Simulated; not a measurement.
# Pb2Cl2F2Bi, PBE: a self-consistent calculation at fixed positions

Program: an electronic-structure code (development build), plane waves with its own PAW datasets. The cell is a crystal's, with a point defect. It was generated, and needn't be a real material.

## Input

Lengths are in Å, energies in eV and positions fractional. Keys for the starting density, mixing and convergence are left out.

```yaml
crystal:
  lattice:
    - [4.505779, -0.030875, 0.040032]
    - [-0.030875, 4.251054, -0.174814]
    - [0.07057, -0.308169, 7.831615]
  atoms:
    - { symbol: Pb, position: [0.015818, 0.514876, 0.194654] }
    - { symbol: Pb, position: [0.451359, 0.029341, 0.74469] }
    - { symbol: Cl, position: [0.003052, 0.498724, 0.652601] }
    - { symbol: Cl, position: [0.464072, 0.008944, 0.341409] }
    - { symbol: F, position: [0.481679, 0.521185, 0.028338] }
    - { symbol: F, position: [0.982887, 0.012783, 0.998396] }
    - { symbol: Bi, position: [0.508394, 0.44292, 0.507395] }
kpoints:
  mp_grid: { grid: [4, 4, 3], shift: [0.0, 0.0, 0.5] }
magnetization:
  spin_polarized: false
scf:
  occupations: { method: fermi_dirac, width: 0.1021 }
  lower_state_search: "off"
hamiltonian:
  pseudopotentials: { kind: paw }
  xc: pbe
total_charge: -1
basis:
  ecutwfc: 420
```

## Result

- Free energy: -39972.3229 eV per cell, -5710.3318 eV per atom (its zero depends on the PAW datasets)
- Energy extrapolated to zero smearing: -39972.2621 eV per cell
- Valence electrons: 72
- k-points at the start of the run: 26
- Spin: not polarised

Electrons near each atom are the smooth valence density's integral over a sphere (radii in Å: Pb 1.40, Cl 1.28, F 0.96, Bi 1.40). The spheres may overlap, only waves up to 11 Å⁻¹ are summed, and the values aren't ionic charges.

| Atom | Electrons |
|---|---|
| Pb 1 | 11.87 |
| Pb 2 | 12.13 |
| Cl 3 | 6.41 |
| Cl 4 | 6.55 |
| F 5 | 6.64 |
| F 6 | 6.63 |
| Bi 7 | 13.44 |

Long-wave Fourier components of the smooth valence density, as its integral over the cell times exp(-iG·r), in electrons:

| h k l | d, Å | Re | Im |
|---|---|---|---|
| 0 0 1 | 7.811 | -3.00 | 0.17 |
| 1 0 0 | 4.505 | -10.6 | -4.79 |
| 0 1 0 | 4.241 | -9.99 | -4.50 |
| 1 0 1 | 3.932 | 14.4 | -9.56 |
| 0 0 2 | 3.906 | 1.91 | -9.62 |
| 1 0 -1 | 3.874 | 12.2 | 9.13 |
| 0 1 -1 | 3.859 | 3.60 | -6.53 |
| 0 1 1 | 3.608 | 8.43 | 14.5 |
| 1 -1 0 | 3.108 | -3.31 | -5.40 |
| 1 1 0 | 3.068 | -3.40 | 2.40 |
| 0 1 -2 | 2.995 | -9.18 | -14.9 |
| 1 0 2 | 2.976 | -6.01 | -4.16 |
| 1 -1 1 | 2.961 | 7.97 | 5.91 |
| 1 0 -2 | 2.926 | -5.62 | 11.0 |

This state isn't known to be the ground state.
